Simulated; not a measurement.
# NbH2, a composed functional: a self-consistent calculation at fixed positions

Program: an electronic-structure code (development build), plane waves with its own PAW datasets. The cell is strained, with displaced atoms. It was generated, and needn't be a real material.

## Input

Lengths are in Å, energies in eV and positions fractional. Keys for the starting density, mixing and convergence are left out.

```yaml
crystal:
  lattice:
    - [0.001602, 2.212305, 2.210887]
    - [2.212136, 0.002015, 2.210474]
    - [2.215257, 2.215014, -0.001107]
  atoms:
    - { symbol: Nb, position: [0.057113, 0.003885, 0.027898] }
    - { symbol: H, position: [0.262219, 0.212082, 0.287506] }
    - { symbol: H, position: [0.788421, 0.768006, 0.690001] }
kpoints:
  mp_grid: { grid: [4, 4, 4], shift: [0, 0, 0] }
magnetization:
  spin_polarized: false
scf:
  occupations: { method: fermi_dirac }
hamiltonian:
  pseudopotentials: { kind: paw }
  xc:
    exchange: hjs_pbesol
    correlation: pbesol
    exx: { coeff: 0.312, omega: 0.254 }
basis:
  ecutwfc: 420
```

## Result

The hybrid ran on the mesh above. Its free energy and density were then corrected to a 7×7×7 mesh, by adding the change that a PBEsol run showed between the two meshes.

- Free energy: -4549.6043 eV per cell, -1516.5348 eV per atom (its zero depends on the PAW datasets)
- Valence electrons: 15
- k-points at the start of the run: 36
- Spin: not polarised

Electrons near each atom are the smooth valence density's integral over a sphere (radii in Å: Nb 1.40, H 0.66). The spheres may overlap, only waves up to 11 Å⁻¹ are summed, and the values aren't ionic charges.

| Atom | Electrons |
|---|---|
| Nb 1 | 11.75 |
| H 2 | 0.81 |
| H 3 | 0.82 |

Long-wave Fourier components of the smooth valence density, as its integral over the cell times exp(-iG·r), in electrons:

| h k l | d, Å | Re | Im |
|---|---|---|---|
| 0 0 1 | 2.557 | 5.03 | -1.00 |
| 1 1 1 | 2.555 | 4.70 | -2.94 |
| 1 0 0 | 2.553 | 5.25 | -1.95 |
| 0 1 0 | 2.552 | 5.72 | -0.12 |
| 0 1 1 | 2.213 | 3.34 | -1.03 |
| 1 0 1 | 2.213 | 2.83 | -2.19 |
| 1 1 0 | 2.211 | 3.13 | -1.57 |
| 1 1 2 | 1.566 | 2.11 | -1.30 |
| 1 0 -1 | 1.565 | 2.57 | -0.52 |
| 0 1 -1 | 1.564 | 2.58 | 0.29 |
| 2 1 1 | 1.564 | 1.87 | -1.72 |
| 1 2 1 | 1.564 | 2.34 | -1.09 |
| 1 -1 0 | 1.563 | 2.54 | -0.81 |
| 0 1 2 | 1.335 | 1.21 | -0.36 |

This state isn't known to be the ground state.
